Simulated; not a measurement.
# Cs2PbCl6, PBEsol: a self-consistent calculation at fixed positions

Program: an electronic-structure code (development build), plane waves with its own PAW datasets. The cell matches entry 1010180 of the Crystallography Open Database, at 1.036 times its volume per atom.

## Input

Lengths are in Å, energies in eV and positions fractional. Keys for the starting density, mixing and convergence are left out.

```yaml
crystal:
  lattice:
    - [0.0, 5.269874, 5.269874]
    - [5.269874, 0.0, 5.269874]
    - [5.269874, 5.269874, 0.0]
  atoms:
    - { symbol: Cs, position: [0.25, 0.25, 0.25] }
    - { symbol: Cs, position: [0.75, 0.75, 0.75] }
    - { symbol: Pb, position: [0.0, 0.0, 0.0] }
    - { symbol: Cl, position: [0.76, 0.24, 0.24] }
    - { symbol: Cl, position: [0.24, 0.76, 0.24] }
    - { symbol: Cl, position: [0.24, 0.76, 0.76] }
    - { symbol: Cl, position: [0.76, 0.24, 0.76] }
    - { symbol: Cl, position: [0.24, 0.24, 0.76] }
    - { symbol: Cl, position: [0.76, 0.76, 0.24] }
kpoints:
  mp_grid: { grid: [3, 3, 3], shift: [0.0, 0.0, 0.0] }
magnetization:
  spin_polarized: false
scf:
  occupations: { method: fermi_dirac }
  lower_state_search: "off"
hamiltonian:
  pseudopotentials: { kind: paw }
  xc: pbesol
basis:
  ecutwfc: 420
```

## Result

- Free energy: -29303.5284 eV per cell, -3255.9476 eV per atom (its zero depends on the PAW datasets)
- Energy extrapolated to zero smearing: -29303.5282 eV per cell
- Valence electrons: 74
- k-points at the start of the run: 4
- Spin: not polarised

Electrons near each atom are the smooth valence density's integral over a sphere (radii in Å: Cs 1.40, Pb 1.40, Cl 1.28). The spheres may overlap, only waves up to 11 Å⁻¹ are summed, and the values aren't ionic charges.

| Atom | Electrons |
|---|---|
| Cs 1 | 6.67 |
| Cs 2 | 6.67 |
| Pb 3 | 12.01 |
| Cl 4 | 6.17 |
| Cl 5 | 6.17 |
| Cl 6 | 6.17 |
| Cl 7 | 6.17 |
| Cl 8 | 6.17 |
| Cl 9 | 6.17 |

Long-wave Fourier components of the smooth valence density, as its integral over the cell times exp(-iG·r), in electrons:

| h k l | d, Å | Re | Im |
|---|---|---|---|
| 0 0 1 | 6.085 | 13.8 | 0.00 |
| 0 1 0 | 6.085 | 13.8 | 0.00 |
| 1 0 0 | 6.085 | 13.8 | 0.00 |
| 1 1 1 | 6.085 | 13.8 | 0.00 |
| 0 1 1 | 5.270 | 10.2 | 0.00 |
| 1 0 1 | 5.270 | 10.2 | 0.00 |
| 1 1 0 | 5.270 | 10.2 | 0.00 |
| 0 1 -1 | 3.726 | 8.50 | 0.00 |
| 1 0 -1 | 3.726 | 8.50 | 0.00 |
| 1 1 2 | 3.726 | 8.50 | 0.00 |
| 1 2 1 | 3.726 | 8.50 | 0.00 |
| 1 -1 0 | 3.726 | 8.50 | 0.00 |
| 2 1 1 | 3.726 | 8.50 | 0.00 |
| 0 1 2 | 3.178 | 7.32 | 0.00 |

This state isn't known to be the ground state.
